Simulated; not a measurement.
# SnCs2Cl6, a composed functional: a self-consistent calculation at fixed positions

Program: an electronic-structure code (development build), plane waves with its own PAW datasets. The cell matches entry 1010176 of the Crystallography Open Database, at 1.020 times its volume per atom.

## Input

Lengths are in Å, energies in eV and positions fractional. Keys for the starting density, mixing and convergence are left out.

```yaml
crystal:
  lattice:
    - [0.0, 5.208529, 5.208529]
    - [5.208529, 0.0, 5.208529]
    - [5.208529, 5.208529, 0.0]
  atoms:
    - { symbol: Sn, position: [0.0, 0.0, 0.0] }
    - { symbol: Cs, position: [0.25, 0.25, 0.25] }
    - { symbol: Cs, position: [0.75, 0.75, 0.75] }
    - { symbol: Cl, position: [0.765, 0.235, 0.235] }
    - { symbol: Cl, position: [0.235, 0.765, 0.235] }
    - { symbol: Cl, position: [0.235, 0.765, 0.765] }
    - { symbol: Cl, position: [0.765, 0.235, 0.765] }
    - { symbol: Cl, position: [0.235, 0.235, 0.765] }
    - { symbol: Cl, position: [0.765, 0.765, 0.235] }
kpoints:
  mp_grid: { grid: [3, 3, 3], shift: [0.0, 0.0, 0.0] }
magnetization:
  spin_polarized: false
scf:
  occupations: { method: tetrahedron }
  lower_state_search: "off"
hamiltonian:
  pseudopotentials: { kind: paw }
  xc:
    exchange: { pbe: { weight: 1.0, kappa: 1.298, mu: 0.2688 } }
    correlation: pbe
basis:
  ecutwfc: 420
```

## Result

- Free energy: -24106.4316 eV per cell, -2678.4924 eV per atom (its zero depends on the PAW datasets)
- Valence electrons: 74
- k-points at the start of the run: 4
- Spin: not polarised

Electrons near each atom are the smooth valence density's integral over a sphere (radii in Å: Sn 1.40, Cs 1.40, Cl 1.28). The spheres may overlap, only waves up to 11 Å⁻¹ are summed, and the values aren't ionic charges.

| Atom | Electrons |
|---|---|
| Sn 1 | 12.26 |
| Cs 2 | 6.70 |
| Cs 3 | 6.70 |
| Cl 4 | 6.26 |
| Cl 5 | 6.26 |
| Cl 6 | 6.26 |
| Cl 7 | 6.26 |
| Cl 8 | 6.26 |
| Cl 9 | 6.26 |

Long-wave Fourier components of the smooth valence density, as its integral over the cell times exp(-iG·r), in electrons:

| h k l | d, Å | Re | Im |
|---|---|---|---|
| 0 0 1 | 6.014 | 15.1 | 0.00 |
| 0 1 0 | 6.014 | 15.1 | 0.00 |
| 1 0 0 | 6.014 | 15.1 | 0.00 |
| 1 1 1 | 6.014 | 15.1 | 0.00 |
| 0 1 1 | 5.208 | 10.6 | 0.00 |
| 1 0 1 | 5.208 | 10.6 | 0.00 |
| 1 1 0 | 5.208 | 10.6 | 0.00 |
| 0 1 -1 | 3.683 | 9.02 | 0.00 |
| 1 0 -1 | 3.683 | 9.02 | 0.00 |
| 1 1 2 | 3.683 | 9.02 | 0.00 |
| 1 2 1 | 3.683 | 9.02 | 0.00 |
| 1 -1 0 | 3.683 | 9.02 | 0.00 |
| 2 1 1 | 3.683 | 9.02 | 0.00 |
| 0 1 2 | 3.141 | 7.62 | 0.00 |

This state isn't known to be the ground state.
